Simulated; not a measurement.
# K2NaF6Mo, PBE: a self-consistent calculation at fixed positions

Program: an electronic-structure code (development build), plane waves with its own PAW datasets. The cell is strained, with displaced atoms. It was generated, and needn't be a real material.

## Input

Lengths are in Å, energies in eV and positions fractional. Keys for the starting density, mixing and convergence are left out.

```yaml
crystal:
  lattice:
    - [-0.008028, 4.20018, 4.285216]
    - [4.16054, -0.05669, 4.333878]
    - [4.15159, 4.239892, -0.04774]
  atoms:
    - { symbol: K, position: [0.276492, 0.278374, 0.237013] }
    - { symbol: K, position: [0.761379, 0.762282, 0.755692] }
    - { symbol: Na, position: [0.534747, 0.464433, 0.496191] }
    - { symbol: F, position: [0.739159, 0.202041, 0.297776] }
    - { symbol: F, position: [0.263822, 0.730698, 0.25812] }
    - { symbol: F, position: [0.220301, 0.729242, 0.778855] }
    - { symbol: F, position: [0.787295, 0.221171, 0.763999] }
    - { symbol: F, position: [0.277848, 0.183298, 0.739774] }
    - { symbol: F, position: [0.763322, 0.760028, 0.223106] }
    - { symbol: Mo, position: [0.973005, 0.999771, 0.040506] }
kpoints:
  mp_grid: { grid: [4, 4, 4], shift: [0.0, 0.0, 0.5] }
magnetization:
  spin_polarized: false
scf:
  occupations: { method: fermi_dirac }
  lower_state_search: "off"
hamiltonian:
  pseudopotentials: { kind: paw }
  xc: pbe
basis:
  ecutwfc: 420
```

## Result

- Free energy: -14375.5236 eV per cell, -1437.5524 eV per atom (its zero depends on the PAW datasets)
- Energy extrapolated to zero smearing: -14375.3227 eV per cell
- Valence electrons: 83
- k-points at the start of the run: 32
- Spin: not polarised

Electrons near each atom are the smooth valence density's integral over a sphere (radii in Å: K 1.40, Na 1.40, F 0.96, Mo 1.40). The spheres may overlap, only waves up to 11 Å⁻¹ are summed, and the values aren't ionic charges.

| Atom | Electrons |
|---|---|
| K 1 | 7.83 |
| K 2 | 7.83 |
| Na 3 | 8.74 |
| F 4 | 6.79 |
| F 5 | 6.70 |
| F 6 | 6.69 |
| F 7 | 6.74 |
| F 8 | 6.69 |
| F 9 | 6.74 |
| Mo 10 | 12.91 |

Long-wave Fourier components of the smooth valence density, as the integral over the cell of the density times exp(-iG·r), in electrons:

| h k l | d, Å | Re | Im |
|---|---|---|---|
| 0 1 0 | 4.945 | 7.01 | -0.68 |
| 0 0 1 | 4.931 | 3.61 | -2.52 |
| 1 0 0 | 4.872 | 3.40 | 3.39 |
| 1 1 1 | 4.860 | 5.61 | -1.04 |
| 1 1 0 | 4.333 | 17.1 | 8.48 |
| 1 0 1 | 4.248 | 17.2 | 0.26 |
| 0 1 1 | 4.160 | 15.8 | 5.60 |
| 0 1 -1 | 3.068 | 12.7 | 3.56 |
| 1 2 1 | 3.001 | 14.4 | -8.58 |
| 1 0 -1 | 3.001 | 13.4 | -2.12 |
| 2 1 1 | 3.000 | 12.8 | 0.73 |
| 1 -1 0 | 2.978 | 12.3 | -0.34 |
| 1 1 2 | 2.966 | 12.5 | 1.98 |
| 1 2 0 | 2.615 | -1.78 | -1.17 |

This state isn't known to be the ground state.
